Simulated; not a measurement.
# TiSi2, a composed functional: a self-consistent calculation at fixed positions

Program: an electronic-structure code (development build), plane waves with its own PAW datasets. The cell is strained, with displaced atoms. It was generated, and needn't be a real material.

## Input

Lengths are in Å, energies in eV and positions fractional. Keys for the starting density, mixing and convergence are left out.

```yaml
crystal:
  lattice:
    - [-2.252769, 2.471805, 0.000126]
    - [2.289274, 0.034064, 4.56042]
    - [2.211095, 2.433192, 0.056066]
  atoms:
    - { symbol: Ti, position: [0.971127, 0.016058, 0.96994], spin: 1.0 }
    - { symbol: Si, position: [0.345921, 0.64583, 0.667712] }
    - { symbol: Si, position: [0.687957, 0.358126, 0.312738] }
kpoints:
  mp_grid: { grid: [6, 4, 6], shift: [0, 0, 0] }
magnetization:
  spin_polarized: true
scf:
  occupations: { method: fermi_dirac, width: 0.0382 }
hamiltonian:
  pseudopotentials: { kind: paw }
  xc: { exchange: pbe, correlation: pbe, exx: { coeff: 0.439 } }
basis:
  ecutwfc: 420
```

## Result

- Free energy: -3773.1236 eV per cell, -1257.7079 eV per atom (its zero depends on the PAW datasets)
- Energy extrapolated to zero smearing: -3773.1236 eV per cell
- Valence electrons: 20
- k-points at the start of the run: 76
- Spin: collinear
- Total spin moment of the cell: about 0.0 μB

Electrons near each atom are the smooth valence density's integral over a sphere (radii in Å: Ti 1.40, Si 1.40). The spheres may overlap, only waves up to 11 Å⁻¹ are summed, and the values aren't ionic charges. The spin moments are the program's own, from other spheres that don't overlap.

| Atom | Electrons | Spin moment, μB |
|---|---|---|
| Ti 1 | 10.70 | -0.01 |
| Si 2 | 3.26 | 0.00 |
| Si 3 | 3.30 | 0.00 |

Long-wave Fourier components of the smooth valence density, as its integral over the cell times exp(-iG·r), in electrons:

| h k l | d, Å | Re | Im |
|---|---|---|---|
| 0 1 0 | 4.530 | 6.47 | -0.92 |
| 1 -1 0 | 3.128 | 6.23 | 2.19 |
| 1 0 0 | 3.122 | 6.19 | 1.49 |
| 0 1 1 | 3.112 | 6.38 | 0.59 |
| 0 0 1 | 3.044 | 6.16 | 1.30 |
| 1 0 1 | 2.452 | 6.39 | 2.09 |
| 0 2 0 | 2.265 | 5.17 | -1.09 |
| 0 2 1 | 2.258 | 5.85 | -0.06 |
| 1 -2 0 | 2.240 | 5.35 | 1.96 |
| 1 1 0 | 2.234 | 5.67 | 0.37 |
| 1 -1 -1 | 2.231 | 5.58 | 0.42 |
| 0 1 -1 | 2.182 | 5.19 | -1.49 |
| 1 1 1 | 2.178 | 4.80 | 1.37 |
| 1 -1 1 | 2.135 | 4.33 | 2.29 |

This state isn't known to be the ground state.
